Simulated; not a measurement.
# Pb2Cu4Si2S7, a composed functional: a self-consistent calculation at fixed positions

Program: an electronic-structure code (development build), plane waves with its own PAW datasets. The cell is a crystal's, with a point defect. It was generated, and needn't be a real material.

## Input

Lengths are in Å, energies in eV and positions fractional. Keys for the starting density, mixing and convergence are left out.

```yaml
crystal:
  lattice:
    - [7.642813, 0.013285, -0.000815]
    - [0.011316, 6.444089, -0.123897]
    - [-0.000669, -0.119471, 6.399306]
  atoms:
    - { symbol: Pb, position: [0.000656, 0.350993, 0.869497] }
    - { symbol: Pb, position: [0.501198, 0.652069, 0.373503] }
    - { symbol: Cu, position: [0.248291, 0.175834, 0.37481] }
    - { symbol: Cu, position: [0.247527, 0.828883, 0.86977] }
    - { symbol: Cu, position: [0.757674, 0.17849, 0.360186] }
    - { symbol: Cu, position: [0.747076, 0.82381, 0.867662] }
    - { symbol: Si, position: [0.998411, 0.674988, 0.377423] }
    - { symbol: Si, position: [0.499565, 0.320016, 0.874579] }
    - { symbol: S, position: [0.002993, 0.359958, 0.468028] }
    - { symbol: S, position: [0.493693, 0.634155, 0.967211] }
    - { symbol: S, position: [0.992879, 0.710713, 0.032649] }
    - { symbol: S, position: [0.499087, 0.293296, 0.537297] }
    - { symbol: S, position: [0.272893, 0.165157, 0.000487] }
    - { symbol: S, position: [0.222626, 0.829262, 0.506467] }
    - { symbol: S, position: [0.721836, 0.158333, 0.998895] }
kpoints:
  mp_grid: { grid: [3, 3, 3], shift: [0.5, 0.0, 0.5] }
magnetization:
  spin_polarized: false
scf:
  occupations: { method: methfessel_paxton, width: 0.0275 }
  lower_state_search: "off"
hamiltonian:
  pseudopotentials: { kind: paw }
  xc:
    exchange: { pbe: { weight: 1.0, kappa: 0.542, mu: 0.2474 } }
    correlation: { pbe: { weight: 1.0, beta: 0.0881 } }
basis:
  ecutwfc: 420
```

## Result

- Free energy: -57938.9140 eV per cell, -3862.5943 eV per atom (its zero depends on the PAW datasets)
- Energy extrapolated to zero smearing: -57938.9140 eV per cell
- Valence electrons: 154
- k-points at the start of the run: 14
- Spin: not polarised

Electrons near each atom are the smooth valence density's integral over a sphere (radii in Å: Pb 1.40, Cu 1.40, Si 1.40, S 1.32). The spheres may overlap, only waves up to 11 Å⁻¹ are summed, and the values aren't ionic charges.

| Atom | Electrons |
|---|---|
| Pb 1 | 12.17 |
| Pb 2 | 12.04 |
| Cu 3 | 18.63 |
| Cu 4 | 18.66 |
| Cu 5 | 18.45 |
| Cu 6 | 18.48 |
| Si 7 | 3.66 |
| Si 8 | 4.05 |
| S 9 | 5.59 |
| S 10 | 5.56 |
| S 11 | 5.53 |
| S 12 | 5.53 |
| S 13 | 5.53 |
| S 14 | 5.54 |
| S 15 | 5.53 |

Long-wave Fourier components of the smooth valence density, as its integral over the cell times exp(-iG·r), in electrons:

| h k l | d, Å | Re | Im |
|---|---|---|---|
| 1 0 0 | 7.643 | 0.33 | -5.26 |
| 0 1 0 | 6.441 | 14.2 | -4.40 |
| 0 0 1 | 6.396 | 4.94 | 0.45 |
| 1 1 0 | 4.934 | 3.19 | -12.8 |
| 1 -1 0 | 4.917 | -3.21 | 7.59 |
| 1 0 -1 | 4.905 | 7.17 | -2.29 |
| 1 0 1 | 4.905 | 9.67 | 12.8 |
| 0 1 -1 | 4.627 | 31.8 | 29.0 |
| 0 1 1 | 4.455 | -25.8 | 29.4 |
| 1 1 -1 | 3.962 | -6.94 | 10.2 |
| 1 -1 1 | 3.954 | -1.35 | -3.85 |
| 1 1 1 | 3.853 | -7.23 | -3.15 |
| 1 -1 -1 | 3.845 | -3.69 | 5.62 |
| 2 0 0 | 3.821 | -37.8 | -0.94 |

This state isn't known to be the ground state.
